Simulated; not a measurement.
# Ce12Ru4, r2SCAN: a self-consistent calculation at fixed positions

Program: an electronic-structure code (development build), plane waves with its own PAW datasets. The cell is strained, with displaced atoms. It was generated, and needn't be a real material.

## Input

Lengths are in Å, energies in eV and positions fractional. Keys for the starting density, mixing and convergence are left out.

```yaml
crystal:
  lattice:
    - [7.2456967, -0.06149547, 0.13926358]
    - [-0.0837517, 9.91252997, 0.06108322]
    - [0.1234373, 0.03975395, 6.46322942]
  atoms:
    - { symbol: Ce, position: [0.16906922, 0.06961088, 0.66236015] }
    - { symbol: Ce, position: [0.33151523, 0.93295105, 0.16757534] }
    - { symbol: Ce, position: [0.67406138, 0.43556793, 0.83088519] }
    - { symbol: Ce, position: [0.8297603, 0.56344736, 0.33106947] }
    - { symbol: Ce, position: [0.82736657, 0.93482139, 0.32839568] }
    - { symbol: Ce, position: [0.67232829, 0.06651563, 0.83448069] }
    - { symbol: Ce, position: [0.33465036, 0.56805772, 0.16445968] }
    - { symbol: Ce, position: [0.1691729, 0.43369164, 0.66779045] }
    - { symbol: Ce, position: [0.04088796, 0.25042988, 0.15146789] }
    - { symbol: Ce, position: [0.45639962, 0.75129397, 0.65459104] }
    - { symbol: Ce, position: [0.55581249, 0.24788863, 0.35011658] }
    - { symbol: Ce, position: [0.95189631, 0.75150309, 0.85352676] }
    - { symbol: Ru, position: [0.36930685, 0.25244988, 0.96072552] }
    - { symbol: Ru, position: [0.12968884, 0.75167551, 0.46499243] }
    - { symbol: Ru, position: [0.87219327, 0.24764322, 0.53531642] }
    - { symbol: Ru, position: [0.63184371, 0.75015869, 0.03081887] }
kpoints:
  mp_grid: { grid: [3, 2, 3], shift: [0.0, 0.0, 0.0] }
magnetization:
  spin_polarized: false
scf:
  occupations: { method: gaussian, width: 0.0803 }
  lower_state_search: standard
hamiltonian:
  pseudopotentials: { kind: paw }
  xc: r2scan
basis:
  ecutwfc: 500
```

## Result

- Free energy: -102640.5564 eV per cell, -6415.0348 eV per atom (its zero depends on the PAW datasets)
- Energy extrapolated to zero smearing: -102640.4722 eV per cell
- Valence electrons: 208
- k-points at the start of the run: 10
- Spin: not polarised

Electrons near each atom are the smooth valence density's integral over a sphere (radii in Å: Ce 1.40, Ru 1.40). The spheres may overlap, only waves up to 11 Å⁻¹ are summed, and the values aren't ionic charges.

| Atom | Electrons |
|---|---|
| Ce 1 | 9.33 |
| Ce 2 | 9.35 |
| Ce 3 | 9.35 |
| Ce 4 | 9.33 |
| Ce 5 | 9.33 |
| Ce 6 | 9.35 |
| Ce 7 | 9.35 |
| Ce 8 | 9.33 |
| Ce 9 | 9.47 |
| Ce 10 | 9.42 |
| Ce 11 | 9.43 |
| Ce 12 | 9.49 |
| Ru 13 | 15.24 |
| Ru 14 | 15.24 |
| Ru 15 | 15.33 |
| Ru 16 | 15.33 |

Long-wave Fourier components of the smooth valence density, as its integral over the cell times exp(-iG·r), in electrons:

| h k l | d, Å | Re | Im |
|---|---|---|---|
| 0 1 0 | 9.911 | 0.31 | -0.20 |
| 1 0 0 | 7.241 | 0.49 | 1.64 |
| 0 0 1 | 6.459 | 0.55 | 0.52 |
| 1 -1 0 | 5.896 | -0.17 | 1.19 |
| 1 1 0 | 5.799 | 0.50 | -0.83 |
| 0 1 1 | 5.443 | 7.43 | 0.65 |
| 0 1 -1 | 5.380 | -8.71 | 1.56 |
| 0 2 0 | 4.955 | -41.8 | 0.12 |
| 1 0 1 | 4.915 | -32.2 | 0.10 |
| 1 0 -1 | 4.731 | -33.0 | 1.00 |
| 1 -1 1 | 4.407 | 30.4 | 1.64 |
| 1 1 1 | 4.400 | -30.6 | -0.55 |
| 1 -1 -1 | 4.304 | 30.6 | -0.96 |
| 1 1 -1 | 4.235 | -30.0 | 1.76 |

This state isn't known to be the ground state.
